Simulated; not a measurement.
# Ir2Nb2, a composed functional +U: a self-consistent calculation at fixed positions

Program: an electronic-structure code (development build), plane waves with its own PAW datasets. The cell is a known structure type with other elements put in, at an estimated volume. It was generated, and needn't be a real material.

## Input

Lengths are in Å, energies in eV and positions fractional. Keys for the starting density, mixing and convergence are left out.

```yaml
crystal:
  lattice:
    - [4.269441, 0.0, 0.0]
    - [0.0, 4.269441, 0.0]
    - [0.0, 0.0, 3.431513]
  atoms:
    - { symbol: Ir, position: [0.0, 0.0, 0.0] }
    - { symbol: Nb, position: [0.0, 0.5, 0.5] }
    - { symbol: Nb, position: [0.5, 0.0, 0.5] }
    - { symbol: Ir, position: [0.5, 0.5, 0.0] }
kpoints:
  mp_grid: { grid: [4, 4, 5], shift: [0.5, 0.5, 0.5] }
magnetization:
  spin_polarized: false
scf:
  occupations: { method: fermi_dirac }
  lower_state_search: "off"
hamiltonian:
  pseudopotentials: { kind: paw }
  xc: { exchange: b88, correlation: pbe }
  hubbard:
    projectors: all-electron-ortho-atomic
    sites: [{ species: Ir, l: d, u: 2.23, j: 0.95 }]
basis:
  ecutwfc: 420
```

## Result

- Free energy: -33082.9729 eV per cell, -8270.7432 eV per atom (its zero depends on the PAW datasets)
- Energy extrapolated to zero smearing: -33082.8543 eV per cell
- Valence electrons: 60
- k-points at the start of the run: 9
- Spin: not polarised

Electrons near each atom are the smooth valence density's integral over a sphere (radii in Å: Ir 1.40, Nb 1.40). The spheres may overlap, only waves up to 11 Å⁻¹ are summed, and the values aren't ionic charges.

| Atom | Electrons |
|---|---|
| Ir 1 | 16.24 |
| Nb 2 | 11.57 |
| Nb 3 | 11.57 |
| Ir 4 | 16.24 |

Eigenvalues of the Hubbard occupation matrices (for one spin):

- Ir 1 5d: 0.73 0.77 0.82 0.82 0.84
- Ir 4 5d: 0.73 0.77 0.82 0.82 0.84

Long-wave Fourier components of the smooth valence density, as its integral over the cell times exp(-iG·r), in electrons:

| h k l | d, Å | Re | Im |
|---|---|---|---|
| 0 0 1 | 3.432 | 6.83 | 0.00 |
| 1 1 0 | 3.019 | 6.47 | 0.00 |
| 1 -1 0 | 3.019 | 6.47 | 0.00 |
| 1 1 1 | 2.267 | 23.2 | 0.00 |
| 1 1 -1 | 2.267 | 23.2 | 0.00 |
| 1 -1 1 | 2.267 | 23.2 | 0.00 |
| 1 -1 -1 | 2.267 | 23.2 | 0.00 |
| 0 2 0 | 2.135 | 21.0 | 0.00 |
| 2 0 0 | 2.135 | 21.0 | 0.00 |
| 0 2 1 | 1.813 | 3.22 | 0.00 |
| 0 2 -1 | 1.813 | 3.22 | 0.00 |
| 2 0 1 | 1.813 | 3.22 | 0.00 |
| 2 0 -1 | 1.813 | 3.22 | 0.00 |
| 0 0 2 | 1.716 | 13.4 | 0.00 |

This state isn't known to be the ground state.
